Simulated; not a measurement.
# Sb3Be, a composed functional: a self-consistent calculation at fixed positions

Program: an electronic-structure code (development build), plane waves with its own PAW datasets. The system is an isolated atom, molecule or cluster in a periodic box.

## Input

Lengths are in Å, energies in eV and positions fractional. Keys for the starting density, mixing and convergence are left out.

```yaml
crystal:
  lattice:
    - [12.077316, 0.0, 0.0]
    - [0.0, 12.077316, 0.0]
    - [0.0, 0.0, 12.077316]
  atoms:
    - { symbol: Sb, position: [0.5, 0.29903651, 0.438443116] }
    - { symbol: Be, position: [0.5, 0.5, 0.5] }
    - { symbol: Sb, position: [0.32594313, 0.600511893, 0.438443116] }
    - { symbol: Sb, position: [0.67405687, 0.600511893, 0.438443116] }
kpoints:
  mp_grid: { grid: [1, 1, 1], shift: [0.0, 0.0, 0.0] }
magnetization:
  spin_polarized: false
scf:
  occupations: { method: fermi_dirac }
  lower_state_search: "off"
hamiltonian:
  pseudopotentials: { kind: paw }
  xc: { exchange: rpw86, correlation: vwn5 }
basis:
  ecutwfc: 420
```

## Result

- Free energy: -19874.4097 eV per cell, -4968.6024 eV per atom (its zero depends on the PAW datasets)
- Energy extrapolated to zero smearing: -19874.2084 eV per cell
- Valence electrons: 47
- k-points at the start of the run: 1
- Spin: not polarised

Electrons near each atom are the smooth valence density's integral over a sphere (radii in Å: Sb 1.40, Be 1.31). The spheres may overlap, only waves up to 11 Å⁻¹ are summed, and the values aren't ionic charges.

| Atom | Electrons |
|---|---|
| Sb 1 | 12.85 |
| Be 2 | 1.57 |
| Sb 3 | 12.85 |
| Sb 4 | 12.85 |

Long-wave Fourier components of the smooth valence density, as its integral over the cell times exp(-iG·r), in electrons:

| h k l | d, Å | Re | Im |
|---|---|---|---|
| 0 0 1 | 12.077 | -41.7 | -16.3 |
| 0 1 0 | 12.077 | -29.5 | 3.27 |
| 1 0 0 | 12.077 | -29.5 | 0.00 |
| 0 1 1 | 8.540 | 27.4 | 7.10 |
| 0 1 -1 | 8.540 | 25.0 | -12.9 |
| 1 0 1 | 8.540 | 26.2 | 10.0 |
| 1 0 -1 | 8.540 | 26.2 | -10.0 |
| 1 1 0 | 8.540 | 16.2 | 5.66 |
| 1 -1 0 | 8.540 | 16.2 | -5.66 |
| 1 1 1 | 6.973 | -12.4 | -10.3 |
| 1 1 -1 | 6.973 | -16.5 | 0.21 |
| 1 -1 1 | 6.973 | -16.5 | -0.21 |
| 1 -1 -1 | 6.973 | -12.4 | 10.3 |
| 0 0 2 | 6.039 | 28.7 | 26.8 |

This state isn't known to be the ground state.
